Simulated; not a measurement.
# Ba6In2, PBE: a self-consistent calculation at fixed positions

Program: an electronic-structure code (development build), plane waves with its own PAW datasets. The cell is a known structure type with other elements put in, at an estimated volume. It was generated, and needn't be a real material.

## Input

Lengths are in Å, energies in eV and positions fractional. Keys for the starting density, mixing and convergence are left out.

```yaml
crystal:
  lattice:
    - [7.63641, 0.0, 0.0]
    - [-3.818205, 6.613326, 0.0]
    - [0.0, 0.0, 6.164073]
  atoms:
    - { symbol: Ba, position: [0.833, 0.167, 0.25] }
    - { symbol: Ba, position: [0.666, 0.833, 0.75] }
    - { symbol: Ba, position: [0.833, 0.666, 0.25] }
    - { symbol: Ba, position: [0.167, 0.833, 0.75] }
    - { symbol: Ba, position: [0.334, 0.167, 0.25] }
    - { symbol: Ba, position: [0.167, 0.334, 0.75] }
    - { symbol: In, position: [0.3333, 0.6667, 0.25] }
    - { symbol: In, position: [0.6666, 0.3333, 0.75] }
kpoints:
  mp_grid: { grid: [3, 3, 3], shift: [0.0, 0.0, 0.0] }
magnetization:
  spin_polarized: false
scf:
  occupations: { method: gaussian, width: 0.1429 }
  lower_state_search: "off"
hamiltonian:
  pseudopotentials: { kind: paw }
  xc: pbe
basis:
  ecutwfc: 420
```

## Result

- Free energy: -46893.8013 eV per cell, -5861.7252 eV per atom (its zero depends on the PAW datasets)
- Energy extrapolated to zero smearing: -46893.7476 eV per cell
- Valence electrons: 86
- k-points at the start of the run: 8
- Spin: not polarised

Electrons near each atom are the smooth valence density's integral over a sphere (radii in Å: Ba 1.40, In 1.40). The spheres may overlap, only waves up to 11 Å⁻¹ are summed, and the values aren't ionic charges.

| Atom | Electrons |
|---|---|
| Ba 1 | 7.42 |
| Ba 2 | 7.42 |
| Ba 3 | 7.42 |
| Ba 4 | 7.42 |
| Ba 5 | 7.42 |
| Ba 6 | 7.42 |
| In 7 | 11.42 |
| In 8 | 11.42 |

Long-wave Fourier components of the smooth valence density, as its integral over the cell times exp(-iG·r), in electrons:

| h k l | d, Å | Re | Im |
|---|---|---|---|
| 0 1 0 | 6.613 | -3.92 | 0.00 |
| 1 0 0 | 6.613 | -3.93 | 0.00 |
| 1 -1 0 | 6.613 | -3.93 | 0.00 |
| 0 1 1 | 4.509 | 7.23 | 0.00 |
| 0 1 -1 | 4.509 | -7.23 | 0.00 |
| 1 0 1 | 4.509 | -7.22 | -0.01 |
| 1 0 -1 | 4.509 | 7.22 | 0.01 |
| 1 -1 1 | 4.509 | 7.22 | 0.01 |
| 1 -1 -1 | 4.509 | -7.22 | -0.01 |
| 1 1 0 | 3.818 | 8.62 | 0.01 |
| 1 -2 0 | 3.818 | 8.62 | 0.01 |
| 2 -1 0 | 3.818 | 8.62 | 0.01 |
| 0 2 0 | 3.307 | -19.9 | 0.00 |
| 2 0 0 | 3.307 | -19.9 | -0.01 |

This state isn't known to be the ground state.
